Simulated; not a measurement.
# La2GeMgO6, r2SCAN: a self-consistent calculation at fixed positions

Program: an electronic-structure code (development build), plane waves with its own PAW datasets. The cell is strained, with displaced atoms. It was generated, and needn't be a real material.

## Input

Lengths are in Å, energies in eV and positions fractional. Keys for the starting density, mixing and convergence are left out.

```yaml
crystal:
  lattice:
    - [2.68917, 1.646509, 4.425011]
    - [-2.70513, 1.623613, 4.443112]
    - [-0.027809, -3.137884, 4.3867]
  atoms:
    - { symbol: La, position: [0.760384, 0.71396, 0.771345] }
    - { symbol: Ge, position: [0.46551, 0.534059, 0.534151] }
    - { symbol: Mg, position: [0.022177, 0.976539, 0.996218] }
    - { symbol: O, position: [0.717783, 0.254334, 0.7913] }
    - { symbol: O, position: [0.803908, 0.6769, 0.213629] }
    - { symbol: O, position: [0.277615, 0.821876, 0.654929] }
    - { symbol: O, position: [0.232583, 0.32756, 0.694717] }
    - { symbol: O, position: [0.767642, 0.192293, 0.312593] }
    - { symbol: O, position: [0.339689, 0.724903, 0.239073] }
    - { symbol: La, position: [0.270801, 0.247303, 0.283259] }
kpoints:
  mp_grid: { grid: [4, 4, 4], shift: [0.0, 0.5, 0.5] }
magnetization:
  spin_polarized: false
scf:
  occupations: { method: fermi_dirac }
  lower_state_search: "off"
hamiltonian:
  pseudopotentials: { kind: paw }
  xc: r2scan
basis:
  ecutwfc: 500
```

## Result

- Free energy: -22182.3277 eV per cell, -2218.2328 eV per atom (its zero depends on the PAW datasets)
- Energy extrapolated to zero smearing: -22182.3277 eV per cell
- Valence electrons: 82
- k-points at the start of the run: 32
- Spin: not polarised

Electrons near each atom are the smooth valence density's integral over a sphere (radii in Å: La 1.40, Ge 1.40, Mg 1.40, O 0.95). The spheres may overlap, only waves up to 11 Å⁻¹ are summed, and the values aren't ionic charges.

| Atom | Electrons |
|---|---|
| La 1 | 8.25 |
| Ge 2 | 15.87 |
| Mg 3 | 9.94 |
| O 4 | 5.78 |
| O 5 | 5.80 |
| O 6 | 6.03 |
| O 7 | 5.90 |
| O 8 | 5.72 |
| O 9 | 5.95 |
| La 10 | 8.31 |

Long-wave Fourier components of the smooth valence density, as its integral over the cell times exp(-iG·r), in electrons:

| h k l | d, Å | Re | Im |
|---|---|---|---|
| 0 0 1 | 4.462 | -7.26 | 1.58 |
| 1 0 0 | 4.446 | -5.18 | -2.83 |
| 0 1 0 | 4.434 | -5.86 | 3.14 |
| 1 1 1 | 4.418 | -4.49 | 2.20 |
| 1 1 0 | 3.910 | 16.3 | -1.73 |
| 0 1 1 | 3.834 | 15.0 | -0.88 |
| 1 0 1 | 3.794 | 16.8 | 6.14 |
| 1 0 -1 | 2.751 | 14.1 | 7.76 |
| 0 1 -1 | 2.730 | 12.0 | 2.88 |
| 1 2 1 | 2.724 | 15.2 | -3.86 |
| 2 1 1 | 2.716 | 15.0 | -1.69 |
| 1 -1 0 | 2.697 | 12.3 | 2.38 |
| 1 1 2 | 2.696 | 13.3 | 0.73 |
| 1 1 -1 | 2.357 | -2.65 | -1.25 |

This state isn't known to be the ground state.
